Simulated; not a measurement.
# W, r2SCAN0: a self-consistent calculation at fixed positions

Program: an electronic-structure code (development build), plane waves with its own PAW datasets. The cell is a known structure type with other elements put in, then strained and with its atoms displaced. It was generated, and needn't be a real material.

## Input

Lengths are in Å, energies in eV and positions fractional. Keys for the starting density, mixing and convergence are left out.

```yaml
crystal:
  lattice:
    - [-1.60659, 1.608398, 1.535679]
    - [1.584035, -1.647945, 1.552672]
    - [1.555839, 1.597195, -1.575226]
  atoms:
    - { symbol: W, position: [0.034704, 0.972319, 0.931224] }
kpoints:
  mp_grid: { grid: [5, 5, 5], shift: [0, 0, 0] }
magnetization:
  spin_polarized: false
scf:
  occupations: { method: fermi_dirac }
hamiltonian:
  pseudopotentials: { kind: paw }
  xc: r2scan0
basis:
  ecutwfc: 500
```

## Result

The hybrid ran on the mesh above. Its free energy and density were then corrected to a 8×8×8 mesh, by adding the change that an r2SCAN run showed between the two meshes.

- Free energy: -10393.1760 eV per cell, -10393.1760 eV per atom (its zero depends on the PAW datasets)
- Valence electrons: 14
- k-points at the start of the run: 63
- Spin: not polarised

Electrons near each atom are the smooth valence density's integral over a sphere (radii in Å: W 1.40). The spheres may overlap, only waves up to 11 Å⁻¹ are summed, and the values aren't ionic charges.

| Atom | Electrons |
|---|---|
| W 1 | 12.73 |

Long-wave Fourier components of the smooth valence density, as its integral over the cell times exp(-iG·r), in electrons:

| h k l | d, Å | Re | Im |
|---|---|---|---|
| 1 -1 0 | 2.279 | 4.55 | -1.88 |
| 0 1 -1 | 2.252 | 4.65 | -1.23 |
| 1 0 -1 | 2.218 | 3.72 | -2.83 |
| 0 0 1 | 2.207 | 4.19 | 1.93 |
| 1 0 0 | 2.195 | 4.47 | -0.99 |
| 0 1 0 | 2.184 | 4.49 | 0.79 |
| 1 -1 1 | 1.602 | 2.18 | 0.09 |
| 1 -1 -1 | 1.569 | 1.39 | -1.50 |
| 1 1 -1 | 1.544 | 1.73 | -0.89 |
| 1 -2 1 | 1.317 | 1.12 | -0.15 |
| 2 -1 0 | 1.301 | 0.86 | -0.60 |
| 2 -1 -1 | 1.297 | 0.52 | -0.90 |
| 0 1 -2 | 1.296 | 0.79 | -0.66 |
| 1 -2 0 | 1.295 | 0.85 | -0.54 |

This state isn't known to be the ground state.
